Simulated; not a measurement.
# CH4, r2SCAN: a self-consistent calculation at fixed positions

Program: an electronic-structure code (development build), plane waves with its own PAW datasets. The system is an isolated atom, molecule or cluster in a periodic box.

## Input

Lengths are in Å, energies in eV and positions fractional. Keys for the starting density, mixing and convergence are left out.

```yaml
crystal:
  lattice:
    - [12.993671, 0.0, 0.0]
    - [0.0, 12.834366, 0.0]
    - [0.0, 0.0, 12.83867]
  atoms:
    - { symbol: C, position: [0.502083239, 0.521808734, 0.512361003] }
    - { symbol: H, position: [0.487247451, 0.559916794, 0.439935689] }
    - { symbol: H, position: [0.518574618, 0.440083206, 0.496989202] }
    - { symbol: H, position: [0.434687718, 0.526181525, 0.560064311] }
    - { symbol: H, position: [0.565312282, 0.555436596, 0.549615457] }
kpoints:
  mp_grid: { grid: [1, 1, 1], shift: [0.0, 0.0, 0.0] }
magnetization:
  spin_polarized: false
scf:
  occupations: { method: fermi_dirac }
  lower_state_search: "off"
hamiltonian:
  pseudopotentials: { kind: paw }
  xc: r2scan
basis:
  ecutwfc: 500
```

## Result

- Free energy: -316.6489 eV per cell, -63.3298 eV per atom (its zero depends on the PAW datasets)
- Energy extrapolated to zero smearing: -316.6489 eV per cell
- Valence electrons: 8
- k-points at the start of the run: 1
- Spin: not polarised

Electrons near each atom are the smooth valence density's integral over a sphere (radii in Å: C 1.06, H 0.66). The spheres may overlap, only waves up to 11 Å⁻¹ are summed, and the values aren't ionic charges.

| Atom | Electrons |
|---|---|
| C 1 | 4.71 |
| H 2 | 0.90 |
| H 3 | 0.88 |
| H 4 | 0.90 |
| H 5 | 0.93 |

Long-wave Fourier components of the smooth valence density, as its integral over the cell times exp(-iG·r), in electrons:

| h k l | d, Å | Re | Im |
|---|---|---|---|
| 1 0 0 | 12.994 | -7.63 | 0.09 |
| 0 0 1 | 12.839 | -7.60 | 0.58 |
| 0 1 0 | 12.834 | -7.55 | 1.02 |
| 1 0 1 | 9.133 | 7.25 | -0.62 |
| 1 0 -1 | 9.133 | 7.26 | 0.43 |
| 1 1 0 | 9.131 | 7.20 | -1.03 |
| 1 -1 0 | 9.131 | 7.21 | 0.90 |
| 0 1 1 | 9.077 | 7.10 | -1.51 |
| 0 1 -1 | 9.077 | 7.26 | -0.38 |
| 1 1 1 | 7.441 | -6.79 | 1.45 |
| 1 1 -1 | 7.441 | -6.92 | 0.48 |
| 1 -1 1 | 7.441 | -6.93 | -0.28 |
| 1 -1 -1 | 7.441 | -6.80 | -1.35 |
| 2 0 0 | 6.497 | 6.63 | -0.16 |

This state isn't known to be the ground state.
